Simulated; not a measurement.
# Lu2I2O2, r2SCAN: a self-consistent calculation at fixed positions

Program: an electronic-structure code (development build), plane waves with its own PAW datasets. The cell is strained, with displaced atoms. It was generated, and needn't be a real material.

## Input

Lengths are in Å, energies in eV and positions fractional. Keys for the starting density, mixing and convergence are left out.

```yaml
crystal:
  lattice:
    - [3.914013, 0.006667, -0.013103]
    - [0.006667, 3.874068, 0.017948]
    - [-0.031205, 0.042743, 9.304948]
  atoms:
    - { symbol: Lu, position: [0.763296, 0.733625, 0.387311] }
    - { symbol: Lu, position: [0.258186, 0.245904, 0.628179] }
    - { symbol: I, position: [0.238489, 0.233297, 0.187615] }
    - { symbol: I, position: [0.738302, 0.738216, 0.817902] }
    - { symbol: O, position: [0.742586, 0.246431, 0.502643] }
    - { symbol: O, position: [0.227494, 0.773521, 0.500227] }
kpoints:
  mp_grid: { grid: [5, 5, 2], shift: [0.0, 0.5, 0.5] }
magnetization:
  spin_polarized: false
scf:
  occupations: { method: fermi_dirac }
  lower_state_search: "off"
hamiltonian:
  pseudopotentials: { kind: paw }
  xc: r2scan
basis:
  ecutwfc: 500
```

## Result

- Free energy: -45692.6022 eV per cell, -7615.4337 eV per atom (its zero depends on the PAW datasets)
- Energy extrapolated to zero smearing: -45692.6022 eV per cell
- Valence electrons: 96
- k-points at the start of the run: 25
- Spin: not polarised

Electrons near each atom are the smooth valence density's integral over a sphere (radii in Å: Lu 1.40, I 1.40, O 0.95). The spheres may overlap, only waves up to 11 Å⁻¹ are summed, and the values aren't ionic charges.

| Atom | Electrons |
|---|---|
| Lu 1 | 22.99 |
| Lu 2 | 22.87 |
| I 3 | 15.16 |
| I 4 | 15.17 |
| O 5 | 5.78 |
| O 6 | 5.79 |

Long-wave Fourier components of the smooth valence density, as its integral over the cell times exp(-iG·r), in electrons:

| h k l | d, Å | Re | Im |
|---|---|---|---|
| 0 0 1 | 9.305 | -33.4 | 1.52 |
| 0 0 2 | 4.652 | -4.93 | 0.18 |
| 1 0 0 | 3.914 | 1.10 | 0.01 |
| 0 1 0 | 3.874 | -0.24 | -0.12 |
| 1 0 -1 | 3.616 | -5.25 | 2.39 |
| 1 0 1 | 3.599 | 3.20 | -4.21 |
| 0 1 1 | 3.588 | 4.81 | -1.08 |
| 0 1 -1 | 3.565 | -4.06 | -0.44 |
| 0 0 3 | 3.102 | -6.53 | -2.04 |
| 1 0 -2 | 3.005 | 49.4 | 2.66 |
| 0 1 2 | 2.991 | -48.6 | 0.27 |
| 1 0 2 | 2.985 | -47.8 | 5.08 |
| 0 1 -2 | 2.963 | 48.7 | 7.20 |
| 1 1 0 | 2.758 | -42.4 | -2.64 |

This state isn't known to be the ground state.
